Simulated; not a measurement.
# Ta2P2, a composed functional with spin-orbit coupling: a self-consistent calculation at fixed positions

Program: an electronic-structure code (development build), plane waves with its own PAW datasets. The cell matches entry 9008974 of the Crystallography Open Database, at 0.971 times its volume per atom.

## Input

Lengths are in Å, energies in eV and positions fractional. Keys for the starting density, mixing and convergence are left out.

```yaml
crystal:
  lattice:
    - [0.0, 3.297604, 0.0]
    - [3.297604, 0.0, 0.0]
    - [1.648802, 1.648802, -5.639596]
  atoms:
    - { symbol: Ta, position: [0.0, 0.0, 0.0] }
    - { symbol: Ta, position: [0.75, 0.25, 0.5] }
    - { symbol: P, position: [0.5, 0.5, 0.0] }
    - { symbol: P, position: [0.25, 0.75, 0.5] }
kpoints:
  mp_grid: { grid: [3, 3, 2], shift: [0, 0, 0] }
magnetization:
  noncollinear: true
  spin_orbit: true
scf:
  occupations: { method: gaussian, width: 0.0728 }
hamiltonian:
  pseudopotentials: { kind: paw_fr }
  xc:
    exchange: pbe
    correlation: pbe
    exx: [{ coeff: 0.19, omega: 0.801 }, { coeff: 0.096 }]
basis:
  ecutwfc: 420
```

## Result

The hybrid ran on the mesh above. Its free energy and density were then corrected to a 6×6×3 mesh, by adding the change that a PBE run showed between the two meshes.

- Free energy: -21394.1291 eV per cell, -5348.5323 eV per atom (its zero depends on the PAW datasets)
- Valence electrons: 36
- k-points at the start of the run: 8
- Spin: spinor wavefunctions, with every site's spin moment under 0.01 μB

Electrons near each atom are the smooth valence density's integral over a sphere (radii in Å: Ta 1.40, P 1.39). The spheres may overlap, only waves up to 11 Å⁻¹ are summed, and the values aren't ionic charges.

| Atom | Electrons |
|---|---|
| Ta 1 | 11.64 |
| Ta 2 | 11.64 |
| P 3 | 5.35 |
| P 4 | 5.35 |

Long-wave Fourier components of the smooth valence density, as its integral over the cell times exp(-iG·r), in electrons:

| h k l | d, Å | Re | Im |
|---|---|---|---|
| 0 1 0 | 3.165 | 5.00 | -5.00 |
| 0 1 1 | 3.165 | 5.00 | 5.00 |
| 1 0 0 | 3.165 | 5.00 | 5.00 |
| 1 0 1 | 3.165 | 5.00 | -5.00 |
| 0 0 2 | 2.820 | 15.4 | 0.00 |
| 0 1 2 | 2.479 | 3.98 | -3.98 |
| 0 1 -1 | 2.479 | 3.97 | 3.97 |
| 1 0 2 | 2.479 | 3.98 | 3.98 |
| 1 0 -1 | 2.479 | 3.97 | -3.97 |
| 1 1 0 | 2.155 | 8.97 | 0.00 |
| 1 1 2 | 2.155 | 8.97 | 0.00 |
| 1 -1 1 | 2.155 | 8.96 | 0.00 |
| 1 -1 -1 | 2.155 | 8.96 | 0.00 |
| 0 1 3 | 1.862 | 2.74 | 2.74 |

This state isn't known to be the ground state.
